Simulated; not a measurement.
# GaHSnBa, r2SCAN: a self-consistent calculation at fixed positions

Program: an electronic-structure code (development build), plane waves with its own PAW datasets. The cell is disordered. It was generated, and needn't be a real material.

## Input

Lengths are in Å, energies in eV and positions fractional. Keys for the starting density, mixing and convergence are left out.

```yaml
crystal:
  lattice:
    - [5.120527, 0.337551, 0.377808]
    - [0.263201, 4.79013, 0.449351]
    - [0.091471, 0.161874, 4.386436]
  atoms:
    - { symbol: Ga, position: [0.875528, 0.600017, 0.339538] }
    - { symbol: H, position: [0.99483, 0.260971, 0.65176] }
    - { symbol: Sn, position: [0.831198, 0.879265, 0.789379] }
    - { symbol: Ba, position: [0.294972, 0.114778, 0.145635] }
kpoints:
  mp_grid: { grid: [4, 4, 4], shift: [0.0, 0.0, 0.5] }
magnetization:
  spin_polarized: false
scf:
  occupations: { method: fermi_dirac }
  lower_state_search: "off"
hamiltonian:
  pseudopotentials: { kind: paw }
  xc: r2scan
basis:
  ecutwfc: 500
```

## Result

- Free energy: -15809.4780 eV per cell, -3952.3695 eV per atom (its zero depends on the PAW datasets)
- Energy extrapolated to zero smearing: -15809.4524 eV per cell
- Valence electrons: 38
- k-points at the start of the run: 32
- Spin: not polarised

Electrons near each atom are the smooth valence density's integral over a sphere (radii in Å: Ga 1.40, H 0.66, Sn 1.40, Ba 1.40). The spheres may overlap, only waves up to 11 Å⁻¹ are summed, and the values aren't ionic charges.

| Atom | Electrons |
|---|---|
| Ga 1 | 12.06 |
| H 2 | 0.61 |
| Sn 3 | 12.41 |
| Ba 4 | 7.40 |

Long-wave Fourier components of the smooth valence density, as the integral over the cell of the density times exp(-iG·r), in electrons:

| h k l | d, Å | Re | Im |
|---|---|---|---|
| 1 0 0 | 5.087 | 12.6 | 11.7 |
| 0 1 0 | 4.745 | 3.62 | 9.15 |
| 0 0 1 | 4.338 | -0.16 | -2.64 |
| 1 1 0 | 3.689 | -16.3 | 4.40 |
| 1 0 1 | 3.442 | -8.89 | -4.16 |
| 0 1 1 | 3.413 | 4.94 | 7.67 |
| 1 -1 0 | 3.286 | 8.46 | -9.56 |
| 1 0 -1 | 3.176 | 0.88 | -3.63 |
| 1 1 1 | 3.049 | -7.36 | 9.99 |
| 0 1 -1 | 3.026 | 9.31 | -12.4 |
| 1 -1 -1 | 2.659 | 14.7 | -3.76 |
| 1 1 -1 | 2.620 | 11.1 | -5.08 |
| 1 -1 1 | 2.581 | -8.34 | 9.92 |
| 2 0 0 | 2.544 | -4.92 | 15.3 |

This state isn't known to be the ground state.
